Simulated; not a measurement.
# Nb, r2SCAN: a self-consistent calculation at fixed positions

Program: an electronic-structure code (development build), plane waves with its own PAW datasets. The cell is a known structure type with other elements put in, at an estimated volume. It was generated, and needn't be a real material.

## Input

Lengths are in Å, energies in eV and positions fractional. Keys for the starting density, mixing and convergence are left out.

```yaml
crystal:
  lattice:
    - [-1.622066, 1.622066, 1.622066]
    - [1.622066, -1.622066, 1.622066]
    - [1.622066, 1.622066, -1.622066]
  atoms:
    - { symbol: Nb, position: [0.0, 0.0, 0.0] }
kpoints:
  mp_grid: { grid: [8, 8, 8], shift: [0.0, 0.0, 0.0] }
magnetization:
  spin_polarized: false
scf:
  occupations: { method: fermi_dirac, width: 0.1069 }
  lower_state_search: "off"
hamiltonian:
  pseudopotentials: { kind: paw }
  xc: r2scan
basis:
  ecutwfc: 500
```

## Result

- Free energy: -4563.6495 eV per cell, -4563.6495 eV per atom (its zero depends on the PAW datasets)
- Energy extrapolated to zero smearing: -4563.6267 eV per cell
- Valence electrons: 13
- k-points at the start of the run: 29
- Spin: not polarised

Electrons near each atom are the smooth valence density's integral over a sphere (radii in Å: Nb 1.40). The spheres may overlap, only waves up to 11 Å⁻¹ are summed, and the values aren't ionic charges.

| Atom | Electrons |
|---|---|
| Nb 1 | 11.60 |

Long-wave Fourier components of the smooth valence density, as its integral over the cell times exp(-iG·r), in electrons:

| h k l | d, Å | Re | Im |
|---|---|---|---|
| 0 0 1 | 2.294 | 4.69 | 0.00 |
| 0 1 0 | 2.294 | 4.69 | 0.00 |
| 0 1 -1 | 2.294 | 4.69 | 0.00 |
| 1 0 0 | 2.294 | 4.69 | 0.00 |
| 1 0 -1 | 2.294 | 4.69 | 0.00 |
| 1 -1 0 | 2.294 | 4.69 | 0.00 |
| 1 1 -1 | 1.622 | 2.28 | 0.00 |
| 1 -1 1 | 1.622 | 2.28 | 0.00 |
| 1 -1 -1 | 1.622 | 2.28 | 0.00 |
| 1 0 1 | 1.324 | 1.10 | 0.00 |
| 0 1 1 | 1.324 | 1.10 | 0.00 |
| 0 1 -2 | 1.324 | 1.10 | 0.00 |
| 0 2 -1 | 1.324 | 1.10 | 0.00 |
| 1 0 -2 | 1.324 | 1.10 | 0.00 |

This state isn't known to be the ground state.
